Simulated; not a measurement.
# Re2Se, HSE06: a self-consistent calculation at fixed positions

Program: an electronic-structure code (development build), plane waves with its own PAW datasets. The cell is a known structure type with other elements put in, at an estimated volume. It was generated, and needn't be a real material.

## Input

Lengths are in Å, energies in eV and positions fractional. Keys for the starting density, mixing and convergence are left out.

```yaml
crystal:
  lattice:
    - [0.0, 3.3137, 3.3137]
    - [3.3137, 0.0, 3.3137]
    - [3.3137, 3.3137, 0.0]
  atoms:
    - { symbol: Re, position: [0.25, 0.25, 0.25], spin: 2.0 }
    - { symbol: Re, position: [0.75, 0.75, 0.75], spin: -2.0 }
    - { symbol: Se, position: [0.0, 0.0, 0.0] }
kpoints:
  mp_grid: { grid: [5, 5, 5], shift: [0, 0, 0] }
magnetization:
  spin_polarized: true
scf:
  occupations: { method: fermi_dirac, width: 0.0293 }
hamiltonian:
  pseudopotentials: { kind: paw }
  xc: hse06
basis:
  ecutwfc: 420
```

## Result

- Free energy: -27201.8593 eV per cell, -9067.2864 eV per atom (its zero depends on the PAW datasets)
- Energy extrapolated to zero smearing: -27201.8552 eV per cell
- Valence electrons: 46
- k-points at the start of the run: 10
- Spin: collinear
- Total spin moment of the cell: about 0.0 μB

Electrons near each atom are the smooth valence density's integral over a sphere (radii in Å: Re 1.40, Se 1.40). The spheres may overlap, only waves up to 11 Å⁻¹ are summed, and the values aren't ionic charges. The spin moments are the program's own, from other spheres that don't overlap.

| Atom | Electrons | Spin moment, μB |
|---|---|---|
| Re 1 | 13.06 | 2.88 |
| Re 2 | 13.06 | -2.88 |
| Se 3 | 15.03 | 0.00 |

Long-wave Fourier components of the smooth valence density, as its integral over the cell times exp(-iG·r), in electrons:

| h k l | d, Å | Re | Im |
|---|---|---|---|
| 0 0 1 | 3.826 | 12.3 | 0.00 |
| 0 1 0 | 3.826 | 12.3 | 0.00 |
| 1 0 0 | 3.826 | 12.3 | 0.00 |
| 1 1 1 | 3.826 | 12.3 | 0.00 |
| 0 1 1 | 3.314 | -6.43 | 0.00 |
| 1 0 1 | 3.314 | -6.43 | 0.00 |
| 1 1 0 | 3.314 | -6.43 | 0.00 |
| 0 1 -1 | 2.343 | 20.9 | 0.00 |
| 1 0 -1 | 2.343 | 20.9 | 0.00 |
| 1 1 2 | 2.343 | 20.9 | 0.00 |
| 1 -1 0 | 2.343 | 20.9 | 0.00 |
| 1 2 1 | 2.343 | 20.9 | 0.00 |
| 2 1 1 | 2.343 | 20.9 | 0.00 |
| 0 1 2 | 1.998 | 7.69 | 0.00 |

This state isn't known to be the ground state.
